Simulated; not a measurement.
# PdCd2, r2SCAN: a self-consistent calculation at fixed positions

Program: an electronic-structure code (development build), plane waves with its own PAW datasets. The cell is a known structure type with other elements put in, then strained and with its atoms displaced. It was generated, and needn't be a real material.

## Input

Lengths are in Å, energies in eV and positions fractional. Keys for the starting density, mixing and convergence are left out.

```yaml
crystal:
  lattice:
    - [4.492181, 0.00709, 0.044522]
    - [0.00709, 4.411495, -0.003809]
    - [0.029329, -0.002509, 2.948181]
  atoms:
    - { symbol: Pd, position: [0.014879, 0.967659, 0.008792] }
    - { symbol: Cd, position: [0.974461, 0.54905, 0.5012] }
    - { symbol: Cd, position: [0.503138, 0.001647, 0.509621] }
kpoints:
  mp_grid: { grid: [4, 4, 6], shift: [0.5, 0.5, 0.5] }
magnetization:
  spin_polarized: false
scf:
  occupations: { method: fermi_dirac }
  lower_state_search: "off"
hamiltonian:
  pseudopotentials: { kind: paw }
  xc: r2scan
basis:
  ecutwfc: 500
```

## Result

- Free energy: -23521.9988 eV per cell, -7840.6663 eV per atom (its zero depends on the PAW datasets)
- Energy extrapolated to zero smearing: -23521.9847 eV per cell
- Valence electrons: 58
- k-points at the start of the run: 48
- Spin: not polarised

Electrons near each atom are the smooth valence density's integral over a sphere (radii in Å: Pd 1.40, Cd 1.40). The spheres may overlap, only waves up to 11 Å⁻¹ are summed, and the values aren't ionic charges.

| Atom | Electrons |
|---|---|
| Pd 1 | 17.71 |
| Cd 2 | 19.10 |
| Cd 3 | 18.90 |

Long-wave Fourier components of the smooth valence density, as its integral over the cell times exp(-iG·r), in electrons:

| h k l | d, Å | Re | Im |
|---|---|---|---|
| 1 0 0 | 4.492 | 14.5 | 1.57 |
| 0 1 0 | 4.412 | 15.1 | 7.76 |
| 1 1 0 | 3.152 | -15.6 | 3.82 |
| 1 -1 0 | 3.142 | -14.7 | -9.69 |
| 0 0 1 | 2.948 | -15.0 | 0.26 |
| 1 0 1 | 2.487 | 9.74 | -4.16 |
| 0 1 -1 | 2.453 | 8.76 | -1.49 |
| 0 1 1 | 2.449 | 8.93 | -1.31 |
| 1 0 -1 | 2.442 | 9.69 | -1.82 |
| 2 0 0 | 2.246 | 29.0 | 1.32 |
| 0 2 0 | 2.206 | 26.5 | -2.81 |
| 1 1 1 | 2.167 | 28.4 | -2.01 |
| 1 -1 1 | 2.166 | 27.0 | 0.93 |
| 1 1 -1 | 2.140 | 28.0 | 0.27 |

This state isn't known to be the ground state.
